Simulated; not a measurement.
# PuCs2Cl4O2, RPBE: a self-consistent calculation at fixed positions

Program: an electronic-structure code (development build), plane waves with its own PAW datasets. The cell matches entry 2217032 of the Crystallography Open Database, at 1.025 times its volume per atom.

## Input

Lengths are in Å, energies in eV and positions fractional. Keys for the starting density, mixing and convergence are left out.

```yaml
crystal:
  lattice:
    - [6.02331587, 3.89590665, 0.0]
    - [6.02331587, -3.89590665, 0.0]
    - [0.65412679, 0.0, -5.79602188]
  atoms:
    - { symbol: Pu, position: [0.0, 0.0, 0.0] }
    - { symbol: Cs, position: [0.34147, 0.34147, 0.30399] }
    - { symbol: Cs, position: [0.65853, 0.65853, 0.69601] }
    - { symbol: Cl, position: [0.6476, 0.14538, 0.78633] }
    - { symbol: Cl, position: [0.85462, 0.3524, 0.21367] }
    - { symbol: Cl, position: [0.3524, 0.85462, 0.21367] }
    - { symbol: Cl, position: [0.14538, 0.6476, 0.78633] }
    - { symbol: O, position: [0.1124, 0.1124, 0.7778] }
    - { symbol: O, position: [0.8876, 0.8876, 0.2222] }
kpoints:
  mp_grid: { grid: [3, 3, 3], shift: [0.0, 0.0, 0.5] }
magnetization:
  spin_polarized: false
scf:
  occupations: { method: fermi_dirac }
  lower_state_search: "off"
hamiltonian:
  pseudopotentials: { kind: paw }
  xc: rpbe
basis:
  ecutwfc: 420
```

## Result

- Free energy: -31937.4135 eV per cell, -3548.6015 eV per atom (its zero depends on the PAW datasets)
- Energy extrapolated to zero smearing: -31937.2134 eV per cell
- Valence electrons: 74
- k-points at the start of the run: 10
- Spin: not polarised

Electrons near each atom are the smooth valence density's integral over a sphere (radii in Å: Pu 1.40, Cs 1.40, Cl 1.28, O 0.95). The spheres may overlap, only waves up to 11 Å⁻¹ are summed, and the values aren't ionic charges.

| Atom | Electrons |
|---|---|
| Pu 1 | 14.49 |
| Cs 2 | 6.70 |
| Cs 3 | 6.70 |
| Cl 4 | 6.24 |
| Cl 5 | 6.24 |
| Cl 6 | 6.24 |
| Cl 7 | 6.24 |
| O 8 | 5.79 |
| O 9 | 5.79 |

Long-wave Fourier components of the smooth valence density, as the integral over the cell of the density times exp(-iG·r), in electrons:

| h k l | d, Å | Re | Im |
|---|---|---|---|
| 0 1 0 | 6.530 | 14.5 | 0.00 |
| 1 0 0 | 6.530 | 14.5 | 0.00 |
| 1 1 0 | 5.985 | 15.5 | 0.00 |
| 0 0 1 | 5.796 | 15.5 | 0.00 |
| 0 1 1 | 4.473 | 12.4 | 0.00 |
| 1 0 1 | 4.473 | 12.4 | 0.00 |
| 1 1 1 | 4.419 | 13.2 | 0.00 |
| 0 1 -1 | 4.209 | 14.7 | 0.00 |
| 1 0 -1 | 4.209 | 14.7 | 0.00 |
| 1 1 -1 | 3.948 | 12.5 | 0.00 |
| 1 -1 0 | 3.896 | 9.87 | 0.00 |
| 1 2 0 | 3.552 | 11.7 | 0.00 |
| 2 1 0 | 3.552 | 11.7 | 0.00 |
| 0 2 0 | 3.265 | 2.46 | 0.00 |

This state isn't known to be the ground state.
